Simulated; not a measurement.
# Pr2In2S4O2, PBE: a self-consistent calculation at fixed positions

Program: an electronic-structure code (development build), plane waves with its own PAW datasets. The cell is disordered. It was generated, and needn't be a real material.

## Input

Lengths are in Å, energies in eV and positions fractional. Keys for the starting density, mixing and convergence are left out.

```yaml
crystal:
  lattice:
    - [6.134316, -0.243022, -0.335524]
    - [0.784108, 5.791524, -0.329014]
    - [-1.649957, 0.554773, 6.479296]
  atoms:
    - { symbol: Pr, position: [0.94679, 0.199958, 0.320495] }
    - { symbol: Pr, position: [0.930605, 0.693926, 0.962331] }
    - { symbol: In, position: [0.443627, 0.463282, 0.939265] }
    - { symbol: In, position: [0.442688, 0.936942, 0.627395] }
    - { symbol: S, position: [0.199578, 0.093554, 0.890078] }
    - { symbol: S, position: [0.781081, 0.205797, 0.829337] }
    - { symbol: S, position: [0.869917, 0.726006, 0.482269] }
    - { symbol: S, position: [0.59765, 0.457591, 0.519757] }
    - { symbol: O, position: [0.383481, 0.919782, 0.246099] }
    - { symbol: O, position: [0.233952, 0.571066, 0.369215] }
kpoints:
  mp_grid: { grid: [3, 3, 3], shift: [0.5, 0.0, 0.0] }
magnetization:
  spin_polarized: false
scf:
  occupations: { method: fermi_dirac, width: 0.0551 }
  lower_state_search: "off"
hamiltonian:
  pseudopotentials: { kind: paw }
  xc: pbe
basis:
  ecutwfc: 420
```

## Result

- Free energy: -29804.5557 eV per cell, -2980.4556 eV per atom (its zero depends on the PAW datasets)
- Energy extrapolated to zero smearing: -29804.3464 eV per cell
- Valence electrons: 88
- k-points at the start of the run: 14
- Spin: not polarised

Electrons near each atom are the smooth valence density's integral over a sphere (radii in Å: Pr 1.40, In 1.40, S 1.32, O 0.95). The spheres may overlap, only waves up to 11 Å⁻¹ are summed, and the values aren't ionic charges.

| Atom | Electrons |
|---|---|
| Pr 1 | 10.28 |
| Pr 2 | 10.32 |
| In 3 | 11.37 |
| In 4 | 11.33 |
| S 5 | 5.14 |
| S 6 | 5.30 |
| S 7 | 5.12 |
| S 8 | 5.09 |
| O 9 | 5.33 |
| O 10 | 5.36 |

Long-wave Fourier components of the smooth valence density, as its integral over the cell times exp(-iG·r), in electrons:

| h k l | d, Å | Re | Im |
|---|---|---|---|
| 0 0 1 | 6.395 | 0.83 | 3.06 |
| 1 0 0 | 5.833 | -3.95 | -3.20 |
| 0 1 0 | 5.824 | -1.02 | 3.08 |
| 1 0 -1 | 5.154 | 6.70 | 10.2 |
| 0 1 1 | 4.361 | -9.09 | -0.29 |
| 1 1 0 | 4.346 | 3.51 | -4.75 |
| 0 1 -1 | 4.253 | -6.72 | -3.30 |
| 1 1 -1 | 3.998 | 7.12 | 13.6 |
| 1 -1 0 | 3.928 | -3.08 | -1.65 |
| 1 0 1 | 3.778 | -0.54 | -10.6 |
| 1 -1 -1 | 3.735 | 3.38 | -10.8 |
| 1 1 1 | 3.292 | 1.39 | 5.36 |
| 1 0 -2 | 3.248 | -1.80 | -8.14 |
| 0 0 2 | 3.198 | 6.44 | 14.7 |

This state isn't known to be the ground state.
